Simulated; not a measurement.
# Ca10Hg6, a composed functional: a self-consistent calculation at fixed positions

Program: an electronic-structure code (development build), plane waves with its own PAW datasets. The cell is a slab in vacuum. It was generated, and needn't be a real material.

## Input

Lengths are in Å, energies in eV and positions fractional. Keys for the starting density, mixing and convergence are left out.

```yaml
crystal:
  lattice:
    - [8.002054, 0.0, 0.0]
    - [3.942706, -8.06432, 0.0]
    - [0.0, 0.0, 23.84506191]
  atoms:
    - { symbol: Ca, position: [0.61416, 0.091742, 0.57426381] }
    - { symbol: Ca, position: [0.08758, 0.162191, 0.63642736] }
    - { symbol: Ca, position: [0.404123, 0.895889, 0.47932647] }
    - { symbol: Ca, position: [0.949873, 0.811847, 0.42950904] }
    - { symbol: Ca, position: [0.495476, 0.750764, 0.64353206] }
    - { symbol: Ca, position: [0.199043, 0.335262, 0.39347691] }
    - { symbol: Ca, position: [0.884221, 0.567385, 0.54592734] }
    - { symbol: Ca, position: [0.435744, 0.507583, 0.4922099] }
    - { symbol: Ca, position: [0.898865, 0.212509, 0.4670318] }
    - { symbol: Ca, position: [0.284993, 0.447158, 0.63939317] }
    - { symbol: Hg, position: [0.050416, 0.870848, 0.56189637] }
    - { symbol: Hg, position: [0.68192, 0.598969, 0.3965243] }
    - { symbol: Hg, position: [0.687269, 0.371258, 0.59666648] }
    - { symbol: Hg, position: [0.263158, 0.254237, 0.51961731] }
    - { symbol: Hg, position: [0.133043, 0.020934, 0.35646794] }
    - { symbol: Hg, position: [0.565506, 0.10005, 0.45101792] }
kpoints:
  mp_grid: { grid: [3, 3, 1], shift: [0.0, 0.5, 0.0] }
magnetization:
  spin_polarized: false
scf:
  occupations: { method: fermi_dirac, width: 0.0338 }
  lower_state_search: "off"
hamiltonian:
  pseudopotentials: { kind: paw }
  xc: { exchange: { b88: 0.79, rpw86: 0.21 }, correlation: vwn5 }
efield:
  axis: 3
  dipole_correction: true
basis:
  ecutwfc: 420
```

## Result

- Free energy: -102217.9673 eV per cell, -6388.6230 eV per atom (its zero depends on the PAW datasets)
- Energy extrapolated to zero smearing: -102217.9377 eV per cell
- Valence electrons: 220
- k-points at the start of the run: 5
- Spin: not polarised

Electrons near each atom are the smooth valence density's integral over a sphere (radii in Å: Ca 1.40, Hg 1.40). The spheres may overlap, only waves up to 11 Å⁻¹ are summed, and the values aren't ionic charges.

| Atom | Electrons |
|---|---|
| Ca 1 | 8.51 |
| Ca 2 | 8.36 |
| Ca 3 | 8.48 |
| Ca 4 | 8.37 |
| Ca 5 | 8.34 |
| Ca 6 | 8.39 |
| Ca 7 | 8.40 |
| Ca 8 | 8.42 |
| Ca 9 | 8.42 |
| Ca 10 | 8.38 |
| Hg 11 | 18.59 |
| Hg 12 | 18.53 |
| Hg 13 | 18.72 |
| Hg 14 | 18.79 |
| Hg 15 | 18.54 |
| Hg 16 | 18.77 |

Long-wave Fourier components of the smooth valence density, as its integral over the cell times exp(-iG·r), in electrons:

| h k l | d, Å | Re | Im |
|---|---|---|---|
| 0 0 1 | 23.845 | -184 | 3.57 |
| 0 0 2 | 11.922 | 99.8 | -4.87 |
| 0 1 0 | 8.064 | 12.7 | -26.2 |
| 0 0 3 | 7.948 | -14.4 | 4.09 |
| 0 1 1 | 7.639 | -4.65 | 9.84 |
| 0 1 -1 | 7.639 | -16.9 | 37.3 |
| 1 0 0 | 7.189 | -3.76 | -6.93 |
| 1 1 0 | 7.148 | 5.51 | -16.4 |
| 1 0 1 | 6.883 | 4.29 | -3.70 |
| 1 0 -1 | 6.883 | 6.99 | 9.25 |
| 1 1 1 | 6.847 | -12.3 | 15.7 |
| 1 1 -1 | 6.847 | 10.2 | -3.99 |
| 0 1 2 | 6.680 | -2.37 | -0.40 |
| 0 1 -2 | 6.680 | 17.1 | -34.0 |

This state isn't known to be the ground state.
